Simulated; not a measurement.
# Re2Ti2, PBE: a self-consistent calculation at fixed positions

Program: an electronic-structure code (development build), plane waves with its own PAW datasets. The cell is strained, with displaced atoms. It was generated, and needn't be a real material.

## Input

Lengths are in Å, energies in eV and positions fractional. Keys for the starting density, mixing and convergence are left out.

```yaml
crystal:
  lattice:
    - [6.307007, -0.006845, -0.006248]
    - [-0.003423, 3.155983, 0.003978]
    - [-0.003124, 0.003978, 3.158609]
  atoms:
    - { symbol: Re, position: [0.998804, 0.967217, 0.984537] }
    - { symbol: Re, position: [0.507032, 0.03679, 0.023543] }
    - { symbol: Ti, position: [0.255972, 0.495751, 0.496426] }
    - { symbol: Ti, position: [0.750172, 0.446729, 0.488308] }
kpoints:
  mp_grid: { grid: [3, 6, 6], shift: [0.5, 0.5, 0.0] }
magnetization:
  spin_polarized: false
scf:
  occupations: { method: fermi_dirac }
  lower_state_search: "off"
hamiltonian:
  pseudopotentials: { kind: paw }
  xc: pbe
basis:
  ecutwfc: 420
```

## Result

- Free energy: -26736.7032 eV per cell, -6684.1758 eV per atom (its zero depends on the PAW datasets)
- Energy extrapolated to zero smearing: -26736.6458 eV per cell
- Valence electrons: 54
- k-points at the start of the run: 54
- Spin: not polarised

Electrons near each atom are the smooth valence density's integral over a sphere (radii in Å: Re 1.40, Ti 1.40). The spheres may overlap, only waves up to 11 Å⁻¹ are summed, and the values aren't ionic charges.

| Atom | Electrons |
|---|---|
| Re 1 | 13.64 |
| Re 2 | 13.72 |
| Ti 3 | 11.20 |
| Ti 4 | 11.33 |

Long-wave Fourier components of the smooth valence density, as its integral over the cell times exp(-iG·r), in electrons:

| h k l | d, Å | Re | Im |
|---|---|---|---|
| 1 0 0 | 6.307 | -0.37 | 0.69 |
| 0 0 1 | 3.159 | 2.01 | -1.18 |
| 0 1 0 | 3.156 | 2.13 | -2.96 |
| 2 0 0 | 3.154 | 2.12 | -0.06 |
| 1 0 -1 | 2.826 | -0.11 | -1.50 |
| 1 -1 0 | 2.825 | -1.89 | -2.61 |
| 1 0 1 | 2.822 | 0.70 | 2.29 |
| 1 1 0 | 2.820 | 2.48 | 4.12 |
| 0 1 1 | 2.235 | 20.8 | 2.04 |
| 2 0 -1 | 2.234 | 21.8 | -1.07 |
| 2 -1 0 | 2.233 | 21.4 | -2.62 |
| 0 1 -1 | 2.230 | 21.6 | 1.57 |
| 2 0 1 | 2.229 | 21.6 | -0.57 |
| 2 1 0 | 2.228 | 21.1 | 1.00 |

This state isn't known to be the ground state.
